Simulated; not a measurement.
# Sb2Na2Ti2O, PBE: a self-consistent calculation at fixed positions

Program: an electronic-structure code (development build), plane waves with its own PAW datasets. The cell is strained, with displaced atoms. It was generated, and needn't be a real material.

## Input

Lengths are in Å, energies in eV and positions fractional. Keys for the starting density, mixing and convergence are left out.

```yaml
crystal:
  lattice:
    - [-0.021927, 4.274233, 0.201214]
    - [4.273975, -0.021927, -0.004552]
    - [2.1351, 1.724996, -7.994599]
  atoms:
    - { symbol: Sb, position: [0.115607, 0.118612, 0.766707] }
    - { symbol: Sb, position: [0.856636, 0.877694, 0.235344] }
    - { symbol: Na, position: [0.333995, 0.327022, 0.350357] }
    - { symbol: Na, position: [0.679305, 0.704046, 0.632586] }
    - { symbol: Ti, position: [0.504607, 0.005883, 0.991349] }
    - { symbol: Ti, position: [0.998835, 0.503154, 0.016522] }
    - { symbol: O, position: [0.476782, 0.547798, 0.998174] }
kpoints:
  mp_grid: { grid: [4, 4, 3], shift: [0.0, 0.0, 0.0] }
magnetization:
  spin_polarized: false
scf:
  occupations: { method: fermi_dirac }
  lower_state_search: "off"
hamiltonian:
  pseudopotentials: { kind: paw }
  xc: pbe
basis:
  ecutwfc: 420
```

## Result

- Free energy: -21512.9893 eV per cell, -3073.2842 eV per atom (its zero depends on the PAW datasets)
- Energy extrapolated to zero smearing: -21512.9030 eV per cell
- Valence electrons: 78
- k-points at the start of the run: 26
- Spin: not polarised

Electrons near each atom are the smooth valence density's integral over a sphere (radii in Å: Sb 1.40, Na 1.40, Ti 1.40, O 0.95). The spheres may overlap, only waves up to 11 Å⁻¹ are summed, and the values aren't ionic charges.

| Atom | Electrons |
|---|---|
| Sb 1 | 13.29 |
| Sb 2 | 13.32 |
| Na 3 | 8.28 |
| Na 4 | 8.27 |
| Ti 5 | 11.10 |
| Ti 6 | 10.98 |
| O 7 | 5.68 |

Long-wave Fourier components of the smooth valence density, as its integral over the cell times exp(-iG·r), in electrons:

| h k l | d, Å | Re | Im |
|---|---|---|---|
| 0 0 1 | 8.065 | 19.8 | -1.06 |
| 1 0 0 | 4.219 | 3.44 | 1.24 |
| 0 1 1 | 4.133 | 4.92 | 3.13 |
| 0 1 0 | 4.130 | 5.78 | 2.11 |
| 0 0 2 | 4.033 | -2.05 | -0.79 |
| 1 0 1 | 4.023 | 6.51 | -0.54 |
| 1 0 -1 | 3.507 | -4.22 | -1.62 |
| 0 1 2 | 3.348 | -1.95 | 3.81 |
| 0 1 -1 | 3.343 | -3.25 | -2.11 |
| 1 0 2 | 3.192 | -1.44 | -2.80 |
| 1 -1 0 | 3.032 | 20.6 | 3.81 |
| 1 1 1 | 3.002 | 20.9 | 0.80 |
| 1 -1 -1 | 2.906 | -16.7 | 1.31 |
| 1 1 0 | 2.877 | -18.1 | 1.05 |

This state isn't known to be the ground state.
